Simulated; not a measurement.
# Co2F6, r2SCAN: a self-consistent calculation at fixed positions

Program: an electronic-structure code (development build), plane waves with its own PAW datasets. The cell is a known structure type with other elements put in, at an estimated volume. It was generated, and needn't be a real material.

## Input

Lengths are in Å, energies in eV and positions fractional. Keys for the starting density, mixing and convergence are left out.

```yaml
crystal:
  lattice:
    - [4.915271, 0.0, 0.0]
    - [-2.457636, 1.418919, 4.429448]
    - [2.457636, -4.256756, 0.0]
  atoms:
    - { symbol: Co, position: [0.0, 0.0, 0.0] }
    - { symbol: Co, position: [0.5, 0.5, 0.5] }
    - { symbol: F, position: [0.1244, 0.25, 0.75] }
    - { symbol: F, position: [0.75, 0.25, 0.3756] }
    - { symbol: F, position: [0.3756, 0.25, 0.1244] }
    - { symbol: F, position: [0.8756, 0.75, 0.25] }
    - { symbol: F, position: [0.25, 0.75, 0.6244] }
    - { symbol: F, position: [0.6244, 0.75, 0.8756] }
kpoints:
  mp_grid: { grid: [5, 4, 5], shift: [0.0, 0.0, 0.0] }
magnetization:
  spin_polarized: false
scf:
  occupations: { method: cold, width: 0.0125 }
  lower_state_search: "off"
hamiltonian:
  pseudopotentials: { kind: paw }
  xc: r2scan
basis:
  ecutwfc: 500
```

## Result

- Free energy: -15120.4974 eV per cell, -1890.0622 eV per atom (its zero depends on the PAW datasets)
- Energy extrapolated to zero smearing: -15120.4974 eV per cell
- Valence electrons: 76
- k-points at the start of the run: 33
- Spin: not polarised

Electrons near each atom are the smooth valence density's integral over a sphere (radii in Å: Co 1.39, F 0.96). The spheres may overlap, only waves up to 11 Å⁻¹ are summed, and the values aren't ionic charges.

| Atom | Electrons |
|---|---|
| Co 1 | 17.29 |
| Co 2 | 17.29 |
| F 3 | 6.71 |
| F 4 | 6.71 |
| F 5 | 6.71 |
| F 6 | 6.71 |
| F 7 | 6.71 |
| F 8 | 6.71 |

Long-wave Fourier components of the smooth valence density, as its integral over the cell times exp(-iG·r), in electrons:

| h k l | d, Å | Re | Im |
|---|---|---|---|
| 0 1 -1 | 3.584 | 31.2 | 0.00 |
| 1 0 1 | 3.584 | 31.2 | 0.00 |
| 1 -1 0 | 3.584 | 31.2 | 0.00 |
| 0 1 1 | 2.619 | 18.8 | 0.00 |
| 1 1 0 | 2.619 | 18.8 | 0.00 |
| 1 -2 1 | 2.619 | 18.7 | 0.00 |
| 1 0 -1 | 2.458 | 8.51 | 0.00 |
| 1 -1 2 | 2.458 | 8.51 | 0.00 |
| 2 -1 1 | 2.458 | 8.51 | 0.00 |
| 0 2 0 | 2.215 | -5.71 | 0.00 |
| 1 0 2 | 2.149 | -20.7 | 0.00 |
| 1 -2 2 | 2.149 | 20.7 | 0.00 |
| 1 -1 -1 | 2.149 | 20.7 | 0.00 |
| 1 1 -1 | 2.149 | -20.7 | 0.00 |

This state isn't known to be the ground state.
